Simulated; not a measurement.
# NiP2H2, PBEsol: a self-consistent calculation at fixed positions

Program: an electronic-structure code (development build), plane waves with its own PAW datasets. The cell is a known structure type with other elements put in, then strained and with its atoms displaced. It was generated, and needn't be a real material.

## Input

Lengths are in Å, energies in eV and positions fractional. Keys for the starting density, mixing and convergence are left out.

```yaml
crystal:
  lattice:
    - [3.47477, 0.000701, -0.001179]
    - [-1.736778, 3.050695, 0.037635]
    - [-0.001737, 0.063013, 5.107768]
  atoms:
    - { symbol: Ni, position: [0.988314, 0.992095, 0.003924] }
    - { symbol: P, position: [0.324138, 0.661114, 0.207701] }
    - { symbol: P, position: [0.652159, 0.322462, 0.789642] }
    - { symbol: H, position: [0.334857, 0.657955, 0.452089] }
    - { symbol: H, position: [0.680687, 0.350688, 0.539389] }
kpoints:
  mp_grid: { grid: [6, 6, 4], shift: [0.0, 0.5, 0.0] }
magnetization:
  spin_polarized: false
scf:
  occupations: { method: fermi_dirac }
  lower_state_search: "off"
hamiltonian:
  pseudopotentials: { kind: paw }
  xc: pbesol
basis:
  ecutwfc: 420
```

## Result

- Free energy: -7315.8053 eV per cell, -1463.1611 eV per atom (its zero depends on the PAW datasets)
- Energy extrapolated to zero smearing: -7315.7845 eV per cell
- Valence electrons: 30
- k-points at the start of the run: 72
- Spin: not polarised

Electrons near each atom are the smooth valence density's integral over a sphere (radii in Å: Ni 1.38, P 1.39, H 0.66). The spheres may overlap, only waves up to 11 Å⁻¹ are summed, and the values aren't ionic charges.

| Atom | Electrons |
|---|---|
| Ni 1 | 18.31 |
| P 2 | 5.03 |
| P 3 | 4.95 |
| H 4 | 0.89 |
| H 5 | 0.85 |

Long-wave Fourier components of the smooth valence density, as its integral over the cell times exp(-iG·r), in electrons:

| h k l | d, Å | Re | Im |
|---|---|---|---|
| 0 0 1 | 5.107 | 16.3 | -0.43 |
| 0 1 0 | 3.050 | 11.2 | 0.62 |
| 1 0 0 | 3.020 | 11.2 | 0.89 |
| 1 -1 0 | 3.019 | 11.3 | 0.31 |
| 0 1 1 | 2.647 | 15.5 | 0.42 |
| 1 -1 -1 | 2.613 | 10.4 | 0.56 |
| 1 0 1 | 2.613 | 10.5 | 0.43 |
| 0 1 -1 | 2.591 | 10.5 | 0.81 |
| 1 0 -1 | 2.586 | 14.9 | 1.27 |
| 1 -1 1 | 2.584 | 15.0 | 0.04 |
| 0 0 2 | 2.553 | 11.4 | -0.59 |
| 0 1 2 | 1.982 | 9.92 | 0.02 |
| 1 -1 -2 | 1.962 | 10.3 | 0.74 |
| 1 0 2 | 1.961 | 10.4 | 0.23 |

This state isn't known to be the ground state.
